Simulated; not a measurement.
# ReF6K2, PBE: a self-consistent calculation at fixed positions

Program: an electronic-structure code (development build), plane waves with its own PAW datasets. The cell is disordered. It was generated, and needn't be a real material.

## Input

Lengths are in Å, energies in eV and positions fractional. Keys for the starting density, mixing and convergence are left out.

```yaml
crystal:
  lattice:
    - [5.296496, -0.691017, 0.444167]
    - [-0.388767, 5.643313, 0.002908]
    - [0.378117, -0.194172, 4.955314]
  atoms:
    - { symbol: Re, position: [0.560443, 0.949928, 0.112332] }
    - { symbol: F, position: [0.171916, 0.070929, 0.088595] }
    - { symbol: F, position: [0.835839, 0.319615, 0.01204] }
    - { symbol: F, position: [0.219618, 0.316309, 0.300791] }
    - { symbol: F, position: [0.709507, 0.216443, 0.529712] }
    - { symbol: F, position: [0.553529, 0.339284, 0.279432] }
    - { symbol: F, position: [0.319504, 0.02489, 0.531544] }
    - { symbol: K, position: [0.958046, 0.677533, 0.365998] }
    - { symbol: K, position: [0.351134, 0.455227, 0.784125] }
kpoints:
  mp_grid: { grid: [4, 3, 4], shift: [0.0, 0.5, 0.0] }
magnetization:
  spin_polarized: false
scf:
  occupations: { method: fermi_dirac }
  lower_state_search: "off"
hamiltonian:
  pseudopotentials: { kind: paw }
  xc: pbe
basis:
  ecutwfc: 420
```

## Result

- Free energy: -18778.9274 eV per cell, -2086.5475 eV per atom (its zero depends on the PAW datasets)
- Energy extrapolated to zero smearing: -18778.6982 eV per cell
- Valence electrons: 75
- k-points at the start of the run: 26
- Spin: not polarised

Electrons near each atom are the smooth valence density's integral over a sphere (radii in Å: Re 1.40, F 0.96, K 1.40). The spheres may overlap, only waves up to 11 Å⁻¹ are summed, and the values aren't ionic charges.

| Atom | Electrons |
|---|---|
| Re 1 | 12.87 |
| F 2 | 6.59 |
| F 3 | 6.61 |
| F 4 | 6.60 |
| F 5 | 6.58 |
| F 6 | 6.60 |
| F 7 | 6.60 |
| K 8 | 7.87 |
| K 9 | 7.87 |

Long-wave Fourier components of the smooth valence density, as the integral over the cell of the density times exp(-iG·r), in electrons:

| h k l | d, Å | Re | Im |
|---|---|---|---|
| 0 1 0 | 5.546 | 6.25 | -19.6 |
| 1 0 0 | 5.190 | -11.1 | -3.50 |
| 0 0 1 | 4.907 | 1.54 | -19.5 |
| 1 -1 0 | 4.215 | -7.02 | -7.34 |
| 1 0 1 | 3.884 | 0.75 | 2.45 |
| 0 1 -1 | 3.697 | 6.63 | 5.54 |
| 0 1 1 | 3.653 | 0.88 | -5.19 |
| 1 1 0 | 3.471 | -6.57 | 1.97 |
| 1 -1 1 | 3.439 | -6.52 | 12.7 |
| 1 0 -1 | 3.315 | -2.83 | 2.29 |
| 1 -1 -1 | 3.001 | 6.35 | 11.1 |
| 1 1 1 | 2.974 | -0.94 | 1.10 |
| 0 2 0 | 2.773 | 1.63 | 8.07 |
| 1 1 -1 | 2.712 | -1.33 | -18.1 |

This state isn't known to be the ground state.
